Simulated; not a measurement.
# Dy2Ru2Se2Cl2, PBE: a self-consistent calculation at fixed positions

Program: an electronic-structure code (development build), plane waves with its own PAW datasets. The cell is a known structure type with other elements put in, then strained and with its atoms displaced. It was generated, and needn't be a real material.

## Input

Lengths are in Å, energies in eV and positions fractional. Keys for the starting density, mixing and convergence are left out.

```yaml
crystal:
  lattice:
    - [4.347964, -0.053025, 0.019892]
    - [-0.052861, 4.321441, 0.058094]
    - [0.039607, 0.116028, 8.964727]
  atoms:
    - { symbol: Dy, position: [0.247137, 0.253184, 0.131443] }
    - { symbol: Dy, position: [0.736019, 0.750926, 0.864718] }
    - { symbol: Ru, position: [0.757239, 0.241677, 0.502936] }
    - { symbol: Ru, position: [0.248664, 0.742002, 0.498935] }
    - { symbol: Se, position: [0.256765, 0.242187, 0.673192] }
    - { symbol: Se, position: [0.747609, 0.759896, 0.335321] }
    - { symbol: Cl, position: [0.741667, 0.248026, 0.992516] }
    - { symbol: Cl, position: [0.258271, 0.758435, 0.005891] }
kpoints:
  mp_grid: { grid: [4, 4, 2], shift: [0.0, 0.0, 0.5] }
magnetization:
  spin_polarized: false
scf:
  occupations: { method: fermi_dirac }
  lower_state_search: "off"
hamiltonian:
  pseudopotentials: { kind: paw }
  xc: pbe
basis:
  ecutwfc: 420
```

## Result

- Free energy: -46063.4635 eV per cell, -5757.9329 eV per atom (its zero depends on the PAW datasets)
- Energy extrapolated to zero smearing: -46062.7423 eV per cell
- Valence electrons: 118
- k-points at the start of the run: 16
- Spin: not polarised

Electrons near each atom are the smooth valence density's integral over a sphere (radii in Å: Dy 1.40, Ru 1.40, Se 1.40, Cl 1.28). The spheres may overlap, only waves up to 11 Å⁻¹ are summed, and the values aren't ionic charges.

| Atom | Electrons |
|---|---|
| Dy 1 | 18.24 |
| Dy 2 | 18.22 |
| Ru 3 | 14.89 |
| Ru 4 | 14.89 |
| Se 5 | 15.01 |
| Se 6 | 15.04 |
| Cl 7 | 6.60 |
| Cl 8 | 6.61 |

Long-wave Fourier components of the smooth valence density, as its integral over the cell times exp(-iG·r), in electrons:

| h k l | d, Å | Re | Im |
|---|---|---|---|
| 0 0 1 | 8.962 | -7.04 | 0.94 |
| 0 0 2 | 4.481 | 18.3 | 0.48 |
| 1 0 0 | 4.347 | -1.71 | -0.07 |
| 0 1 0 | 4.319 | 1.58 | -0.02 |
| 0 1 1 | 3.932 | -0.15 | -0.68 |
| 1 0 1 | 3.926 | -2.41 | -2.37 |
| 1 0 -1 | 3.897 | -0.56 | 0.61 |
| 0 1 -1 | 3.851 | -0.97 | -1.01 |
| 0 1 2 | 3.152 | -45.4 | 0.84 |
| 1 0 2 | 3.135 | -44.5 | -0.81 |
| 1 0 -2 | 3.105 | 45.5 | 1.51 |
| 1 -1 0 | 3.102 | 20.9 | 2.82 |
| 0 1 -2 | 3.069 | 43.9 | -0.06 |
| 1 1 0 | 3.027 | -20.9 | -0.09 |

This state isn't known to be the ground state.
